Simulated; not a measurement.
# AgO2Fe, r2SCAN0: a self-consistent calculation at fixed positions

Program: an electronic-structure code (development build), plane waves with its own PAW datasets. The cell is strained, with displaced atoms. It was generated, and needn't be a real material.

## Input

Lengths are in Å, energies in eV and positions fractional. Keys for the starting density, mixing and convergence are left out.

```yaml
crystal:
  lattice:
    - [2.960346, 0.001111, 0.033323]
    - [-1.479211, 2.574131, -0.017252]
    - [-1.411908, 0.856279, 5.978826]
  atoms:
    - { symbol: Ag, position: [0.977975, 0.983474, 0.982551] }
    - { symbol: O, position: [0.112981, 0.894119, 0.333824] }
    - { symbol: O, position: [0.872522, 0.095079, 0.665576] }
    - { symbol: Fe, position: [0.516408, 0.513463, 0.490453], spin: 4.0 }
kpoints:
  mp_grid: { grid: [4, 4, 2], shift: [0, 0, 0] }
magnetization:
  spin_polarized: true
scf:
  occupations: { method: methfessel_paxton, width: 0.0368 }
hamiltonian:
  pseudopotentials: { kind: paw }
  xc: r2scan0
basis:
  ecutwfc: 500
```

## Result

The hybrid ran on the mesh above. Its free energy and density were then corrected to a 7×7×3 mesh, by adding the change that an r2SCAN run showed between the two meshes.

- Free energy: -13223.2334 eV per cell, -3305.8084 eV per atom (its zero depends on the PAW datasets)
- Valence electrons: 47
- k-points at the start of the run: 20
- Spin: collinear
- Total spin moment of the cell: about 5.0 μB

Electrons near each atom are the smooth valence density's integral over a sphere (radii in Å: Ag 1.40, O 0.95, Fe 1.40). The spheres may overlap, only waves up to 11 Å⁻¹ are summed, and the values aren't ionic charges. The spin moments are the program's own, from other spheres that don't overlap.

| Atom | Electrons | Spin moment, μB |
|---|---|---|
| Ag 1 | 18.39 | 0.02 |
| O 2 | 5.85 | 0.29 |
| O 3 | 5.88 | 0.27 |
| Fe 4 | 16.09 | 4.01 |

Long-wave Fourier components of the smooth valence density, as the integral over the cell of the density times exp(-iG·r), in electrons:

| h k l | d, Å | Re | Im |
|---|---|---|---|
| 0 0 1 | 5.995 | -3.10 | 0.99 |
| 0 0 2 | 2.997 | 19.0 | 4.07 |
| 0 1 0 | 2.549 | 7.41 | 2.22 |
| 1 0 0 | 2.548 | 6.75 | 2.83 |
| 1 -1 -1 | 2.533 | 6.97 | 0.03 |
| 1 -1 0 | 2.480 | 22.1 | 0.20 |
| 0 1 1 | 2.475 | 21.2 | 2.05 |
| 1 0 -1 | 2.456 | 22.1 | -1.21 |
| 1 0 1 | 2.248 | 11.9 | 1.66 |
| 0 1 -1 | 2.235 | 12.3 | -1.59 |
| 1 -1 -2 | 2.209 | 11.8 | -3.06 |
| 1 -1 1 | 2.108 | -5.99 | 0.85 |
| 0 1 2 | 2.093 | -6.12 | 2.31 |
| 1 0 -2 | 2.071 | -5.72 | 0.94 |

This state isn't known to be the ground state. The atoms' spin moments are those before the correction to the finer mesh. A hybrid can settle in a wrong state on a partly filled d or f shell, so these values are doubtful.
